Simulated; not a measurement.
# Sn2ZnYb6, PBE: a self-consistent calculation at fixed positions

Program: an electronic-structure code (development build), plane waves with its own PAW datasets. The cell is a known structure type with other elements put in, then strained and with its atoms displaced. It was generated, and needn't be a real material.

## Input

Lengths are in Å, energies in eV and positions fractional. Keys for the starting density, mixing and convergence are left out.

```yaml
crystal:
  lattice:
    - [-0.075609, 5.604246, 0.036286]
    - [5.230702, -2.871725, -0.093445]
    - [1.485738, -0.079216, -9.430673]
  atoms:
    - { symbol: Sn, position: [0.139118, 0.289247, 0.734529] }
    - { symbol: Sn, position: [0.848096, 0.706968, 0.249302] }
    - { symbol: Zn, position: [0.984718, 0.997863, 0.999116] }
    - { symbol: Yb, position: [0.458659, 0.921533, 0.723523] }
    - { symbol: Yb, position: [0.52852, 0.052344, 0.280482] }
    - { symbol: Yb, position: [0.268489, 0.549603, 0.080735] }
    - { symbol: Yb, position: [0.70122, 0.377442, 0.944446] }
    - { symbol: Yb, position: [0.175432, 0.37574, 0.399514] }
    - { symbol: Yb, position: [0.823455, 0.635144, 0.602612] }
kpoints:
  mp_grid: { grid: [4, 4, 2], shift: [0.0, 0.0, 0.5] }
magnetization:
  spin_polarized: false
scf:
  occupations: { method: fermi_dirac }
  lower_state_search: "off"
hamiltonian:
  pseudopotentials: { kind: paw }
  xc: pbe
basis:
  ecutwfc: 420
```

## Result

- Free energy: -98139.3791 eV per cell, -10904.3755 eV per atom (its zero depends on the PAW datasets)
- Energy extrapolated to zero smearing: -98139.1218 eV per cell
- Valence electrons: 184
- k-points at the start of the run: 16
- Spin: not polarised

Electrons near each atom are the smooth valence density's integral over a sphere (radii in Å: Sn 1.40, Zn 1.40, Yb 1.40). The spheres may overlap, only waves up to 11 Å⁻¹ are summed, and the values aren't ionic charges.

| Atom | Electrons |
|---|---|
| Sn 1 | 12.26 |
| Sn 2 | 12.28 |
| Zn 3 | 11.17 |
| Yb 4 | 21.98 |
| Yb 5 | 21.99 |
| Yb 6 | 22.08 |
| Yb 7 | 22.04 |
| Yb 8 | 22.04 |
| Yb 9 | 21.99 |

Long-wave Fourier components of the smooth valence density, as its integral over the cell times exp(-iG·r), in electrons:

| h k l | d, Å | Re | Im |
|---|---|---|---|
| 0 0 1 | 9.408 | 6.91 | -2.95 |
| 0 1 0 | 5.117 | -20.3 | -3.88 |
| 1 -1 0 | 4.966 | -15.1 | 5.24 |
| 1 0 0 | 4.864 | -5.91 | -0.82 |
| 0 1 1 | 4.854 | -8.27 | -3.62 |
| 0 0 2 | 4.704 | -11.5 | -5.47 |
| 1 -1 -1 | 4.571 | -19.3 | 0.00 |
| 1 0 1 | 4.450 | -17.0 | 2.68 |
| 1 -1 1 | 4.231 | 7.04 | -0.91 |
| 0 1 -1 | 4.205 | 0.33 | -11.0 |
| 1 0 -1 | 4.203 | 6.08 | 2.50 |
| 0 1 2 | 3.799 | -1.90 | -2.24 |
| 1 -1 -2 | 3.586 | 29.6 | 2.11 |
| 1 0 2 | 3.506 | 30.4 | 1.28 |

This state isn't known to be the ground state.
